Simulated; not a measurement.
# CaMg2Bi2, a composed functional: a self-consistent calculation at fixed positions

Program: an electronic-structure code (development build), plane waves with its own PAW datasets. The cell matches entry 4326718 of the Crystallography Open Database, at 1.011 times its volume per atom.

## Input

Lengths are in Å, energies in eV and positions fractional. Keys for the starting density, mixing and convergence are left out.

```yaml
crystal:
  lattice:
    - [4.740352, 0.0, 0.0]
    - [-2.370176, 4.105268, 0.0]
    - [0.0, 0.0, 7.678335]
  atoms:
    - { symbol: Ca, position: [0.0, 0.0, 0.0] }
    - { symbol: Mg, position: [0.3333, 0.6667, 0.6301] }
    - { symbol: Mg, position: [0.6667, 0.3333, 0.3699] }
    - { symbol: Bi, position: [0.3333, 0.6667, 0.2413] }
    - { symbol: Bi, position: [0.6667, 0.3333, 0.7587] }
kpoints:
  mp_grid: { grid: [3, 3, 1], shift: [0, 0, 0] }
magnetization:
  spin_polarized: false
scf:
  occupations: { method: fermi_dirac, width: 0.0135 }
hamiltonian:
  pseudopotentials: { kind: paw }
  xc:
    exchange: pbe
    correlation: pbe
    exx: { coeff: 0.444, omega: 0.105 }
basis:
  ecutwfc: 420
```

## Result

The hybrid ran on the mesh above. Its free energy and density were then corrected to a 5×5×3 mesh, by adding the change that a PBE run showed between the two meshes.

- Free energy: -30477.5382 eV per cell, -6095.5076 eV per atom (its zero depends on the PAW datasets)
- Valence electrons: 60
- k-points at the start of the run: 4
- Spin: not polarised

Electrons near each atom are the smooth valence density's integral over a sphere (radii in Å: Ca 1.40, Mg 1.40, Bi 1.40). The spheres may overlap, only waves up to 11 Å⁻¹ are summed, and the values aren't ionic charges.

| Atom | Electrons |
|---|---|
| Ca 1 | 8.29 |
| Mg 2 | 8.84 |
| Mg 3 | 8.84 |
| Bi 4 | 13.08 |
| Bi 5 | 13.08 |

Long-wave Fourier components of the smooth valence density, as its integral over the cell times exp(-iG·r), in electrons:

| h k l | d, Å | Re | Im |
|---|---|---|---|
| 0 0 1 | 7.678 | -2.38 | 0.00 |
| 0 1 0 | 4.105 | -11.6 | 0.00 |
| 1 0 0 | 4.105 | -11.6 | 0.00 |
| 1 -1 0 | 4.105 | -11.6 | 0.00 |
| 0 0 2 | 3.839 | -14.3 | 0.00 |
| 0 1 1 | 3.620 | 17.9 | 0.00 |
| 0 1 -1 | 3.620 | 4.10 | 0.00 |
| 1 0 1 | 3.620 | 4.10 | 0.00 |
| 1 0 -1 | 3.620 | 17.9 | 0.00 |
| 1 -1 1 | 3.620 | 17.9 | 0.00 |
| 1 -1 -1 | 3.620 | 4.11 | 0.00 |
| 0 1 2 | 2.804 | 26.1 | 0.00 |
| 0 1 -2 | 2.804 | -0.26 | 0.00 |
| 1 0 2 | 2.804 | -0.26 | 0.00 |

This state isn't known to be the ground state.
